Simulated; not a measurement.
# C4Ge4Mn4, r2SCAN: a self-consistent calculation at fixed positions

Program: an electronic-structure code (development build), plane waves with its own PAW datasets. The cell is a known structure type with other elements put in, at an estimated volume. It was generated, and needn't be a real material.

## Input

Lengths are in Å, energies in eV and positions fractional. Keys for the starting density, mixing and convergence are left out.

```yaml
crystal:
  lattice:
    - [6.070207, 0.0, 0.0]
    - [0.0, 3.546848, 0.0]
    - [0.0, 0.0, 6.97098]
  atoms:
    - { symbol: C, position: [0.523, 0.25, 0.322] }
    - { symbol: C, position: [0.977, 0.75, 0.822] }
    - { symbol: C, position: [0.023, 0.25, 0.178] }
    - { symbol: C, position: [0.477, 0.75, 0.678] }
    - { symbol: Ge, position: [0.768, 0.25, 0.624] }
    - { symbol: Ge, position: [0.732, 0.75, 0.124] }
    - { symbol: Ge, position: [0.268, 0.25, 0.876] }
    - { symbol: Ge, position: [0.232, 0.75, 0.376] }
    - { symbol: Mn, position: [0.145, 0.25, 0.562] }
    - { symbol: Mn, position: [0.355, 0.75, 0.062] }
    - { symbol: Mn, position: [0.645, 0.25, 0.938] }
    - { symbol: Mn, position: [0.855, 0.75, 0.438] }
kpoints:
  mp_grid: { grid: [3, 5, 3], shift: [0.5, 0.0, 0.5] }
magnetization:
  spin_polarized: false
scf:
  occupations: { method: fermi_dirac }
  lower_state_search: "off"
hamiltonian:
  pseudopotentials: { kind: paw }
  xc: r2scan
basis:
  ecutwfc: 500
```

## Result

- Free energy: -33809.4985 eV per cell, -2817.4582 eV per atom (its zero depends on the PAW datasets)
- Energy extrapolated to zero smearing: -33809.2451 eV per cell
- Valence electrons: 132
- k-points at the start of the run: 12
- Spin: not polarised

Electrons near each atom are the smooth valence density's integral over a sphere (radii in Å: C 1.06, Ge 1.40, Mn 1.40). The spheres may overlap, only waves up to 11 Å⁻¹ are summed, and the values aren't ionic charges.

| Atom | Electrons |
|---|---|
| C 1 | 3.18 |
| C 2 | 3.18 |
| C 3 | 3.18 |
| C 4 | 3.18 |
| Ge 5 | 13.48 |
| Ge 6 | 13.48 |
| Ge 7 | 13.48 |
| Ge 8 | 13.48 |
| Mn 9 | 14.96 |
| Mn 10 | 14.96 |
| Mn 11 | 14.96 |
| Mn 12 | 14.96 |

Long-wave Fourier components of the smooth valence density, as its integral over the cell times exp(-iG·r), in electrons:

| h k l | d, Å | Re | Im |
|---|---|---|---|
| 1 0 1 | 4.578 | -27.1 | 0.00 |
| 1 0 -1 | 4.578 | -27.1 | 0.00 |
| 0 0 2 | 3.486 | 26.5 | 0.00 |
| 0 1 1 | 3.161 | 35.8 | 0.00 |
| 0 1 -1 | 3.161 | -35.8 | 0.00 |
| 2 0 0 | 3.035 | -39.5 | 0.00 |
| 1 0 2 | 3.023 | 14.4 | 0.00 |
| 1 0 -2 | 3.023 | -14.4 | 0.00 |
| 1 1 1 | 2.804 | 2.41 | 0.00 |
| 1 1 -1 | 2.804 | 2.41 | 0.00 |
| 1 -1 1 | 2.804 | -2.41 | 0.00 |
| 1 -1 -1 | 2.804 | -2.41 | 0.00 |
| 2 0 1 | 2.783 | 6.70 | 0.00 |
| 2 0 -1 | 2.783 | -6.70 | 0.00 |

This state isn't known to be the ground state.
